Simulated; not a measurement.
# Ta4Pt4Si4, a composed functional: a self-consistent calculation at fixed positions

Program: an electronic-structure code (development build), plane waves with its own PAW datasets. The cell is a known structure type with other elements put in, at an estimated volume. It was generated, and needn't be a real material.

## Input

Lengths are in Å, energies in eV and positions fractional. Keys for the starting density, mixing and convergence are left out.

```yaml
crystal:
  lattice:
    - [6.541058, 0.0, 0.0]
    - [0.0, 3.894434, 0.0]
    - [0.0, 0.0, 7.505229]
  atoms:
    - { symbol: Ta, position: [0.0264, 0.25, 0.1687] }
    - { symbol: Ta, position: [0.4736, 0.75, 0.6687] }
    - { symbol: Ta, position: [0.5264, 0.25, 0.3313] }
    - { symbol: Ta, position: [0.9736, 0.75, 0.8313] }
    - { symbol: Pt, position: [0.1506, 0.25, 0.5637] }
    - { symbol: Pt, position: [0.3494, 0.75, 0.0637] }
    - { symbol: Pt, position: [0.6506, 0.25, 0.9363] }
    - { symbol: Pt, position: [0.8494, 0.75, 0.4363] }
    - { symbol: Si, position: [0.7706, 0.25, 0.6308] }
    - { symbol: Si, position: [0.7294, 0.75, 0.1308] }
    - { symbol: Si, position: [0.2706, 0.25, 0.8692] }
    - { symbol: Si, position: [0.2294, 0.75, 0.3692] }
kpoints:
  mp_grid: { grid: [3, 5, 3], shift: [0.5, 0.0, 0.5] }
magnetization:
  spin_polarized: false
scf:
  occupations: { method: fermi_dirac }
  lower_state_search: "off"
hamiltonian:
  pseudopotentials: { kind: paw }
  xc: { exchange: r2scan, correlation: pbe }
basis:
  ecutwfc: 500
```

## Result

- Free energy: -92472.5240 eV per cell, -7706.0437 eV per atom (its zero depends on the PAW datasets)
- Energy extrapolated to zero smearing: -92472.4254 eV per cell
- Valence electrons: 140
- k-points at the start of the run: 12
- Spin: not polarised

Electrons near each atom are the smooth valence density's integral over a sphere (radii in Å: Ta 1.40, Pt 1.40, Si 1.40). The spheres may overlap, only waves up to 11 Å⁻¹ are summed, and the values aren't ionic charges.

| Atom | Electrons |
|---|---|
| Ta 1 | 11.01 |
| Ta 2 | 11.01 |
| Ta 3 | 11.01 |
| Ta 4 | 11.01 |
| Pt 5 | 17.29 |
| Pt 6 | 17.29 |
| Pt 7 | 17.29 |
| Pt 8 | 17.29 |
| Si 9 | 3.93 |
| Si 10 | 3.93 |
| Si 11 | 3.93 |
| Si 12 | 3.93 |

Long-wave Fourier components of the smooth valence density, as its integral over the cell times exp(-iG·r), in electrons:

| h k l | d, Å | Re | Im |
|---|---|---|---|
| 1 0 1 | 4.931 | -13.6 | 0.00 |
| 1 0 -1 | 4.931 | -13.6 | 0.00 |
| 0 0 2 | 3.753 | 18.5 | 0.00 |
| 0 1 1 | 3.457 | -2.91 | 0.00 |
| 0 1 -1 | 3.457 | 2.91 | 0.00 |
| 2 0 0 | 3.271 | 7.01 | 0.00 |
| 1 0 2 | 3.255 | -26.0 | 0.00 |
| 1 0 -2 | 3.255 | 26.0 | 0.00 |
| 1 1 1 | 3.056 | 27.8 | 0.00 |
| 1 1 -1 | 3.056 | 27.8 | 0.00 |
| 1 -1 1 | 3.056 | -27.8 | 0.00 |
| 1 -1 -1 | 3.056 | -27.8 | 0.00 |
| 2 0 1 | 2.998 | 7.94 | 0.00 |
| 2 0 -1 | 2.998 | -7.94 | 0.00 |

This state isn't known to be the ground state.
